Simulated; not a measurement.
# Na5SCoO2, r2SCAN: a self-consistent calculation at fixed positions

Program: an electronic-structure code (development build), plane waves with its own PAW datasets. The cell is strained, with displaced atoms. It was generated, and needn't be a real material.

## Input

Lengths are in Å, energies in eV and positions fractional. Keys for the starting density, mixing and convergence are left out.

```yaml
crystal:
  lattice:
    - [4.556493, 0.059993, 0.009562]
    - [0.059993, 4.596471, 0.052093]
    - [0.016753, 0.09127, 8.203035]
  atoms:
    - { symbol: Na, position: [0.992247, 0.008895, 0.498218] }
    - { symbol: S, position: [0.50379, 0.490869, 0.503272] }
    - { symbol: Na, position: [0.98582, 0.495136, 0.250374] }
    - { symbol: Na, position: [0.500201, 0.994317, 0.267495] }
    - { symbol: Na, position: [0.002541, 0.482875, 0.735725] }
    - { symbol: Na, position: [0.504041, 0.999024, 0.742664] }
    - { symbol: Co, position: [0.00168, 0.023016, 0.00614] }
    - { symbol: O, position: [0.995843, 0.999357, 0.225169] }
    - { symbol: O, position: [0.98934, 0.989994, 0.783507] }
kpoints:
  mp_grid: { grid: [4, 4, 3], shift: [0.5, 0.0, 0.5] }
magnetization:
  spin_polarized: false
scf:
  occupations: { method: fermi_dirac }
  lower_state_search: "off"
hamiltonian:
  pseudopotentials: { kind: paw }
  xc: r2scan
basis:
  ecutwfc: 500
```

## Result

- Free energy: -14621.9546 eV per cell, -1624.6616 eV per atom (its zero depends on the PAW datasets)
- Energy extrapolated to zero smearing: -14621.8008 eV per cell
- Valence electrons: 80
- k-points at the start of the run: 24
- Spin: not polarised

Electrons near each atom are the smooth valence density's integral over a sphere (radii in Å: Na 1.40, S 1.32, Co 1.39, O 0.95). The spheres may overlap, only waves up to 11 Å⁻¹ are summed, and the values aren't ionic charges.

| Atom | Electrons |
|---|---|
| Na 1 | 8.36 |
| S 2 | 5.27 |
| Na 3 | 8.37 |
| Na 4 | 8.38 |
| Na 5 | 8.35 |
| Na 6 | 8.38 |
| Co 7 | 17.03 |
| O 8 | 5.69 |
| O 9 | 5.66 |

Long-wave Fourier components of the smooth valence density, as its integral over the cell times exp(-iG·r), in electrons:

| h k l | d, Å | Re | Im |
|---|---|---|---|
| 0 0 1 | 8.201 | 2.28 | -0.65 |
| 0 1 0 | 4.594 | 28.8 | -3.21 |
| 1 0 0 | 4.555 | 28.8 | 1.59 |
| 0 0 2 | 4.101 | -13.5 | -0.91 |
| 0 1 1 | 4.047 | 12.6 | -1.97 |
| 1 0 1 | 3.989 | 13.5 | -1.32 |
| 1 0 -1 | 3.976 | 12.8 | 0.28 |
| 0 1 -1 | 3.971 | 11.7 | -0.66 |
| 1 1 0 | 3.278 | 4.96 | -2.75 |
| 1 -1 0 | 3.193 | 4.71 | 3.23 |
| 0 1 2 | 3.094 | 7.34 | -0.28 |
| 1 1 1 | 3.064 | 5.19 | -2.40 |
| 1 0 2 | 3.053 | 7.72 | -3.08 |
| 1 0 -2 | 3.042 | 7.96 | 1.44 |

This state isn't known to be the ground state.
